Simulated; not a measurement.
# F6FeSn, PBE +U: a self-consistent calculation at fixed positions

Program: an electronic-structure code (development build), plane waves with its own PAW datasets. The cell is strained, with displaced atoms. It was generated, and needn't be a real material.

## Input

Lengths are in Å, energies in eV and positions fractional. Keys for the starting density, mixing and convergence are left out.

```yaml
crystal:
  lattice:
    - [5.286774, -0.001576, 0.011115]
    - [-2.644752, 4.548548, -0.015675]
    - [-2.633955, 1.506316, 4.73231]
  atoms:
    - { symbol: F, position: [0.461802, 0.996585, 0.27032] }
    - { symbol: F, position: [0.002074, 0.118648, 0.289377] }
    - { symbol: F, position: [0.83253, 0.629809, 0.204899] }
    - { symbol: F, position: [0.616958, 0.071069, 0.768392] }
    - { symbol: F, position: [0.012051, 0.755648, 0.788063] }
    - { symbol: F, position: [0.214404, 0.379521, 0.805073] }
    - { symbol: Fe, position: [0.485104, 0.510118, 0.477039] }
    - { symbol: Sn, position: [0.988129, 0.005995, 0.003146] }
kpoints:
  mp_grid: { grid: [4, 4, 4], shift: [0.5, 0.0, 0.0] }
magnetization:
  spin_polarized: true
  magnetic_field: 184.77
scf:
  occupations: { method: fermi_dirac, width: 0.0134 }
hamiltonian:
  pseudopotentials: { kind: paw }
  xc: pbe
  hubbard:
    projectors: all-electron-ortho-atomic
    sites: [{ species: Fe, l: d, u_eff: 2.93 }]
basis:
  ecutwfc: 420
```

## Result

- Free energy: -15352.2645 eV per cell, -1919.0331 eV per atom (its zero depends on the PAW datasets)
- Energy extrapolated to zero smearing: -15352.2645 eV per cell
- Valence electrons: 72
- k-points at the start of the run: 32
- Spin: collinear
- Total spin moment of the cell: about 4.0 μB

Electrons near each atom are the smooth valence density's integral over a sphere (radii in Å: F 0.96, Fe 1.40, Sn 1.40). The spheres may overlap, only waves up to 11 Å⁻¹ are summed, and the values aren't ionic charges. The spin moments are the program's own, from other spheres that don't overlap.

| Atom | Electrons | Spin moment, μB |
|---|---|---|
| F 1 | 6.64 | 0.03 |
| F 2 | 6.73 | 0.01 |
| F 3 | 6.84 | 0.01 |
| F 4 | 6.75 | 0.01 |
| F 5 | 6.63 | 0.01 |
| F 6 | 6.76 | 0.01 |
| Fe 7 | 14.36 | 3.63 |
| Sn 8 | 13.56 | 0.00 |

Eigenvalues of the Hubbard occupation matrices (spin up; spin down):

- Fe 7 3d: 1.00 1.00 1.00 1.00 1.00; 0.02 0.02 0.03 0.07 1.00

Long-wave Fourier components of the smooth valence density, as its integral over the cell times exp(-iG·r), in electrons:

| h k l | d, Å | Re | Im |
|---|---|---|---|
| 0 0 1 | 4.741 | 1.23 | -2.21 |
| 1 0 0 | 4.352 | 3.56 | 1.04 |
| 1 -1 -1 | 4.345 | 1.30 | 2.57 |
| 0 1 0 | 4.337 | 5.14 | 0.19 |
| 1 -1 0 | 3.856 | 19.0 | 0.75 |
| 1 0 -1 | 3.842 | 17.7 | 0.52 |
| 0 1 1 | 3.824 | 18.8 | -2.52 |
| 1 0 1 | 2.808 | 24.1 | 2.79 |
| 0 1 -1 | 2.807 | 14.0 | 3.52 |
| 1 -1 -2 | 2.799 | 26.3 | 1.52 |
| 2 -1 -1 | 2.643 | 4.05 | 5.35 |
| 1 -2 -1 | 2.631 | 5.23 | 6.65 |
| 1 1 0 | 2.629 | 5.90 | 7.08 |
| 1 -1 1 | 2.422 | -5.35 | -6.48 |

This state isn't known to be the ground state.
